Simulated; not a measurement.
# Sc3Ag3Sn3, PBE: a self-consistent calculation at fixed positions

Program: an electronic-structure code (development build), plane waves with its own PAW datasets. The cell is a slab in vacuum. It was generated, and needn't be a real material.

## Input

Lengths are in Å, energies in eV and positions fractional. Keys for the starting density, mixing and convergence are left out.

```yaml
crystal:
  lattice:
    - [7.285283, 0.0, 0.0]
    - [0.000289, -4.477605, 0.0]
    - [0.0, 0.0, 21.74615344]
  atoms:
    - { symbol: Sc, position: [0.849315, 0.528644, 0.51450977] }
    - { symbol: Sc, position: [0.516498, 0.511056, 0.39087373] }
    - { symbol: Sc, position: [0.344656, 0.513794, 0.55398539] }
    - { symbol: Ag, position: [0.714565, 0.960475, 0.60912628] }
    - { symbol: Ag, position: [0.822025, 0.04907, 0.39353004] }
    - { symbol: Ag, position: [0.161489, 0.052376, 0.46883095] }
    - { symbol: Sn, position: [0.082826, 0.949449, 0.59344494] }
    - { symbol: Sn, position: [0.580799, 0.981643, 0.49413444] }
    - { symbol: Sn, position: [0.050702, 0.472004, 0.39343008] }
kpoints:
  mp_grid: { grid: [3, 4, 1], shift: [0.0, 0.5, 0.0] }
magnetization:
  spin_polarized: false
scf:
  occupations: { method: cold, width: 0.0228 }
  lower_state_search: "off"
hamiltonian:
  pseudopotentials: { kind: paw }
  xc: pbe
efield:
  axis: 3
  dipole_correction: true
  amplitude: 0.166
basis:
  ecutwfc: 420
```

## Result

- Free energy: -47250.0548 eV per cell, -5250.0061 eV per atom (its zero depends on the PAW datasets)
- Energy extrapolated to zero smearing: -47250.0552 eV per cell
- Valence electrons: 132
- k-points at the start of the run: 6
- Spin: not polarised

Electrons near each atom are the smooth valence density's integral over a sphere (radii in Å: Sc 1.40, Ag 1.40, Sn 1.40). The spheres may overlap, only waves up to 11 Å⁻¹ are summed, and the values aren't ionic charges.

| Atom | Electrons |
|---|---|
| Sc 1 | 9.40 |
| Sc 2 | 9.23 |
| Sc 3 | 9.34 |
| Ag 4 | 18.02 |
| Ag 5 | 18.11 |
| Ag 6 | 18.09 |
| Sn 7 | 12.28 |
| Sn 8 | 12.39 |
| Sn 9 | 12.31 |

Long-wave Fourier components of the smooth valence density, as its integral over the cell times exp(-iG·r), in electrons:

| h k l | d, Å | Re | Im |
|---|---|---|---|
| 0 0 1 | 21.746 | -113 | -7.16 |
| 0 0 2 | 10.873 | 66.7 | 10.4 |
| 1 0 0 | 7.285 | 15.9 | 14.7 |
| 0 0 3 | 7.249 | -13.9 | -8.32 |
| 1 0 1 | 6.908 | -12.8 | -15.0 |
| 1 0 -1 | 6.908 | -12.6 | -4.52 |
| 1 0 2 | 6.052 | 4.96 | 6.07 |
| 1 0 -2 | 6.052 | 4.57 | -10.6 |
| 0 0 4 | 5.436 | -23.2 | 2.99 |
| 1 0 3 | 5.138 | 3.87 | 6.10 |
| 1 0 -3 | 5.138 | 4.80 | 22.9 |
| 0 1 0 | 4.478 | 30.8 | -0.49 |
| 0 1 1 | 4.386 | -35.9 | 11.3 |
| 0 1 -1 | 4.386 | -17.3 | -10.2 |

This state isn't known to be the ground state.
